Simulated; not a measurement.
# Sc4Si8Rh4, r2SCAN: a self-consistent calculation at fixed positions

Program: an electronic-structure code (development build), plane waves with its own PAW datasets. The cell is strained, with displaced atoms. It was generated, and needn't be a real material.

## Input

Lengths are in Å, energies in eV and positions fractional. Keys for the starting density, mixing and convergence are left out.

```yaml
crystal:
  lattice:
    - [6.194896, 0.179599, 0.019703]
    - [0.11489, 4.042954, -0.054169]
    - [0.029802, -0.12808, 9.748023]
  atoms:
    - { symbol: Sc, position: [0.206044, 0.268646, 0.312013] }
    - { symbol: Sc, position: [0.244413, 0.702261, 0.834205] }
    - { symbol: Sc, position: [0.693018, 0.290373, 0.171291] }
    - { symbol: Sc, position: [0.738773, 0.704932, 0.684339] }
    - { symbol: Si, position: [0.218205, 0.231655, 0.018951] }
    - { symbol: Si, position: [0.274383, 0.831034, 0.543802] }
    - { symbol: Si, position: [0.706108, 0.16221, 0.46069] }
    - { symbol: Si, position: [0.794215, 0.697768, 0.954482] }
    - { symbol: Rh, position: [0.632467, 0.227781, 0.894117] }
    - { symbol: Rh, position: [0.942306, 0.803408, 0.380447] }
    - { symbol: Rh, position: [0.060279, 0.228323, 0.599673] }
    - { symbol: Rh, position: [0.436968, 0.785866, 0.113727] }
    - { symbol: Si, position: [0.976771, 0.261731, 0.827932] }
    - { symbol: Si, position: [0.561779, 0.752633, 0.350839] }
    - { symbol: Si, position: [0.493341, 0.196852, 0.651388] }
    - { symbol: Si, position: [0.022279, 0.743156, 0.144783] }
kpoints:
  mp_grid: { grid: [3, 5, 2], shift: [0.5, 0.5, 0.0] }
magnetization:
  spin_polarized: false
scf:
  occupations: { method: fermi_dirac }
  lower_state_search: "off"
hamiltonian:
  pseudopotentials: { kind: paw }
  xc: r2scan
basis:
  ecutwfc: 500
```

## Result

- Free energy: -39345.4307 eV per cell, -2459.0894 eV per atom (its zero depends on the PAW datasets)
- Energy extrapolated to zero smearing: -39345.3674 eV per cell
- Valence electrons: 144
- k-points at the start of the run: 16
- Spin: not polarised

Electrons near each atom are the smooth valence density's integral over a sphere (radii in Å: Sc 1.40, Si 1.40, Rh 1.40). The spheres may overlap, only waves up to 11 Å⁻¹ are summed, and the values aren't ionic charges.

| Atom | Electrons |
|---|---|
| Sc 1 | 9.62 |
| Sc 2 | 9.69 |
| Sc 3 | 9.77 |
| Sc 4 | 9.79 |
| Si 5 | 3.60 |
| Si 6 | 3.98 |
| Si 7 | 4.15 |
| Si 8 | 3.98 |
| Rh 9 | 16.77 |
| Rh 10 | 16.80 |
| Rh 11 | 16.73 |
| Rh 12 | 16.55 |
| Si 13 | 4.19 |
| Si 14 | 3.84 |
| Si 15 | 3.79 |
| Si 16 | 3.69 |

Long-wave Fourier components of the smooth valence density, as its integral over the cell times exp(-iG·r), in electrons:

| h k l | d, Å | Re | Im |
|---|---|---|---|
| 0 0 1 | 9.745 | 1.82 | -1.40 |
| 1 0 0 | 6.187 | 3.32 | 5.82 |
| 1 0 1 | 5.241 | -36.5 | 5.22 |
| 1 0 -1 | 5.206 | -28.3 | 1.41 |
| 0 0 2 | 4.873 | -4.99 | 0.75 |
| 0 1 0 | 4.037 | 5.56 | -1.08 |
| 1 0 2 | 3.842 | -3.46 | 8.04 |
| 1 0 -2 | 3.814 | 4.94 | -8.57 |
| 0 1 -1 | 3.765 | -14.1 | 4.82 |
| 0 1 1 | 3.695 | 5.05 | -2.76 |
| 1 1 0 | 3.474 | 4.90 | -3.16 |
| 1 -1 0 | 3.295 | -3.02 | 2.34 |
| 1 1 -1 | 3.292 | 15.5 | -0.23 |
| 1 1 1 | 3.252 | 19.4 | 3.02 |

This state isn't known to be the ground state.
